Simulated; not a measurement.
# PdHf2, PBE: a self-consistent calculation at fixed positions

Program: an electronic-structure code (development build), plane waves with its own PAW datasets. The cell matches entry 1522586 of the Crystallography Open Database, at 1.002 times its volume per atom.

## Input

Lengths are in Å, energies in eV and positions fractional. Keys for the starting density, mixing and convergence are left out.

```yaml
crystal:
  lattice:
    - [0.0, 3.253344, 0.0]
    - [3.253344, 0.0, 0.0]
    - [1.626672, 1.626672, -5.534488]
  atoms:
    - { symbol: Pd, position: [0.0, 0.0, 0.0] }
    - { symbol: Hf, position: [0.33, 0.33, 0.34] }
    - { symbol: Hf, position: [0.67, 0.67, 0.66] }
kpoints:
  mp_grid: { grid: [6, 6, 3], shift: [0.0, 0.0, 0.5] }
magnetization:
  spin_polarized: false
scf:
  occupations: { method: fermi_dirac }
  lower_state_search: "off"
hamiltonian:
  pseudopotentials: { kind: paw }
  xc: pbe
basis:
  ecutwfc: 420
```

## Result

- Free energy: -38416.8108 eV per cell, -12805.6036 eV per atom (its zero depends on the PAW datasets)
- Energy extrapolated to zero smearing: -38416.7791 eV per cell
- Valence electrons: 70
- k-points at the start of the run: 34
- Spin: not polarised

Electrons near each atom are the smooth valence density's integral over a sphere (radii in Å: Pd 1.40, Hf 1.40). The spheres may overlap, only waves up to 11 Å⁻¹ are summed, and the values aren't ionic charges.

| Atom | Electrons |
|---|---|
| Pd 1 | 17.28 |
| Hf 2 | 24.08 |
| Hf 3 | 24.08 |

Long-wave Fourier components of the smooth valence density, as its integral over the cell times exp(-iG·r), in electrons:

| h k l | d, Å | Re | Im |
|---|---|---|---|
| 0 0 1 | 5.535 | -8.70 | 0.00 |
| 0 1 0 | 3.121 | -5.12 | 0.00 |
| 0 1 1 | 3.121 | -5.12 | 0.00 |
| 1 0 0 | 3.121 | -5.12 | 0.00 |
| 1 0 1 | 3.121 | -5.12 | 0.00 |
| 0 0 2 | 2.767 | -2.98 | 0.00 |
| 0 1 2 | 2.440 | 39.1 | 0.00 |
| 0 1 -1 | 2.440 | 39.1 | 0.00 |
| 1 0 2 | 2.440 | 39.1 | 0.00 |
| 1 0 -1 | 2.440 | 39.1 | 0.00 |
| 1 1 1 | 2.300 | 36.9 | 0.00 |
| 1 -1 0 | 2.300 | 36.9 | 0.00 |
| 1 1 0 | 2.124 | -5.80 | 0.00 |
| 1 1 2 | 2.124 | -5.80 | 0.00 |

This state isn't known to be the ground state.
